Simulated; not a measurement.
# O2Bi2F2Ca2, PBE: a self-consistent calculation at fixed positions

Program: an electronic-structure code (development build), plane waves with its own PAW datasets. The cell is strained, with displaced atoms. It was generated, and needn't be a real material.

## Input

Lengths are in Å, energies in eV and positions fractional. Keys for the starting density, mixing and convergence are left out.

```yaml
crystal:
  lattice:
    - [2.628739, 2.587429, 0.034156]
    - [2.730457, -2.689147, -0.113104]
    - [0.200168, -0.373369, -13.634686]
  atoms:
    - { symbol: O, position: [0.32659, 0.216357, 0.016548] }
    - { symbol: O, position: [0.71577, 0.701958, 0.019456] }
    - { symbol: Bi, position: [0.187074, 0.691753, 0.928859] }
    - { symbol: Bi, position: [0.767803, 0.224853, 0.086613] }
    - { symbol: F, position: [0.277399, 0.212859, 0.517501] }
    - { symbol: F, position: [0.817063, 0.736837, 0.516725] }
    - { symbol: Ca, position: [0.251503, 0.750323, 0.600934] }
    - { symbol: Ca, position: [0.632411, 0.262317, 0.367468] }
kpoints:
  mp_grid: { grid: [5, 5, 2], shift: [0.5, 0.0, 0.0] }
magnetization:
  spin_polarized: false
scf:
  occupations: { method: fermi_dirac }
  lower_state_search: "off"
hamiltonian:
  pseudopotentials: { kind: paw }
  xc: pbe
basis:
  ecutwfc: 420
```

## Result

- Free energy: -31177.2549 eV per cell, -3897.1569 eV per atom (its zero depends on the PAW datasets)
- Energy extrapolated to zero smearing: -31177.2059 eV per cell
- Valence electrons: 76
- k-points at the start of the run: 26
- Spin: not polarised

Electrons near each atom are the smooth valence density's integral over a sphere (radii in Å: O 0.95, Bi 1.40, F 0.96, Ca 1.40). The spheres may overlap, only waves up to 11 Å⁻¹ are summed, and the values aren't ionic charges.

| Atom | Electrons |
|---|---|
| O 1 | 5.88 |
| O 2 | 5.84 |
| Bi 3 | 12.85 |
| Bi 4 | 13.36 |
| F 5 | 6.73 |
| F 6 | 6.75 |
| Ca 7 | 8.79 |
| Ca 8 | 8.28 |

Long-wave Fourier components of the smooth valence density, as its integral over the cell times exp(-iG·r), in electrons:

| h k l | d, Å | Re | Im |
|---|---|---|---|
| 0 0 1 | 13.615 | 9.15 | -2.49 |
| 0 0 2 | 6.808 | 39.8 | -6.34 |
| 0 0 3 | 4.538 | 7.61 | 2.94 |
| 0 1 0 | 3.827 | -1.93 | -0.46 |
| 0 1 1 | 3.742 | -20.0 | -3.09 |
| 1 0 0 | 3.688 | -1.54 | -1.08 |
| 0 1 -1 | 3.628 | 14.2 | 0.36 |
| 1 0 -1 | 3.576 | -13.5 | -1.45 |
| 1 0 1 | 3.542 | 17.9 | 7.59 |
| 0 1 2 | 3.424 | -2.98 | -0.74 |
| 0 0 4 | 3.404 | 1.29 | -12.6 |
| 1 0 -2 | 3.268 | -2.65 | -1.43 |
| 0 1 -2 | 3.254 | 1.25 | 7.53 |
| 1 0 2 | 3.217 | 4.75 | -5.00 |

This state isn't known to be the ground state.
